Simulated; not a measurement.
# Pt2Si2Er, a composed functional: a self-consistent calculation at fixed positions

Program: an electronic-structure code (development build), plane waves with its own PAW datasets. The cell is a slab in vacuum. It was generated, and needn't be a real material.

## Input

Lengths are in Å, energies in eV and positions fractional. Keys for the starting density, mixing and convergence are left out.

```yaml
crystal:
  lattice:
    - [4.145823, 0.0, 0.0]
    - [2.033122, -5.420739, 0.0]
    - [0.0, 0.0, 20.51243623]
  atoms:
    - { symbol: Pt, position: [0.624871, 0.656309, 0.52088551] }
    - { symbol: Pt, position: [0.28348, 0.47165, 0.41438276] }
    - { symbol: Si, position: [0.229482, 0.470947, 0.52472015] }
    - { symbol: Si, position: [0.445042, 0.028436, 0.58561724] }
    - { symbol: Er, position: [0.904472, 0.108627, 0.47041868] }
kpoints:
  mp_grid: { grid: [5, 4, 1], shift: [0.5, 0.0, 0.0] }
magnetization:
  spin_polarized: false
scf:
  occupations: { method: cold, width: 0.0766 }
  lower_state_search: standard
hamiltonian:
  pseudopotentials: { kind: paw }
  xc: { exchange: r2scan, correlation: pbe }
efield:
  axis: 3
  dipole_correction: true
  amplitude: 0.152
basis:
  ecutwfc: 500
```

## Result

- Free energy: -38440.7448 eV per cell, -7688.1490 eV per atom (its zero depends on the PAW datasets)
- Energy extrapolated to zero smearing: -38440.7376 eV per cell
- Valence electrons: 66
- k-points at the start of the run: 11
- Spin: not polarised

Electrons near each atom are the smooth valence density's integral over a sphere (radii in Å: Pt 1.40, Si 1.40, Er 1.40). The spheres may overlap, only waves up to 11 Å⁻¹ are summed, and the values aren't ionic charges.

| Atom | Electrons |
|---|---|
| Pt 1 | 17.19 |
| Pt 2 | 16.98 |
| Si 3 | 3.89 |
| Si 4 | 2.97 |
| Er 5 | 19.85 |

Long-wave Fourier components of the smooth valence density, as its integral over the cell times exp(-iG·r), in electrons:

| h k l | d, Å | Re | Im |
|---|---|---|---|
| 0 0 1 | 20.512 | -61.4 | -8.20 |
| 0 0 2 | 10.256 | 49.4 | 14.0 |
| 0 0 3 | 6.838 | -33.8 | -16.0 |
| 0 1 0 | 5.421 | -9.15 | -2.88 |
| 0 1 1 | 5.241 | 2.50 | 7.11 |
| 0 1 -1 | 5.241 | 12.4 | -2.54 |
| 0 0 4 | 5.128 | 19.2 | 14.0 |
| 0 1 2 | 4.793 | 6.30 | -7.66 |
| 0 1 -2 | 4.793 | -12.0 | 6.17 |
| 0 1 3 | 4.248 | -15.1 | 3.66 |
| 0 1 -3 | 4.248 | 9.26 | -6.01 |
| 0 0 5 | 4.103 | -8.51 | -9.25 |
| 1 0 0 | 3.882 | 0.01 | 3.45 |
| 1 1 0 | 3.863 | 12.0 | 0.20 |

This state isn't known to be the ground state.
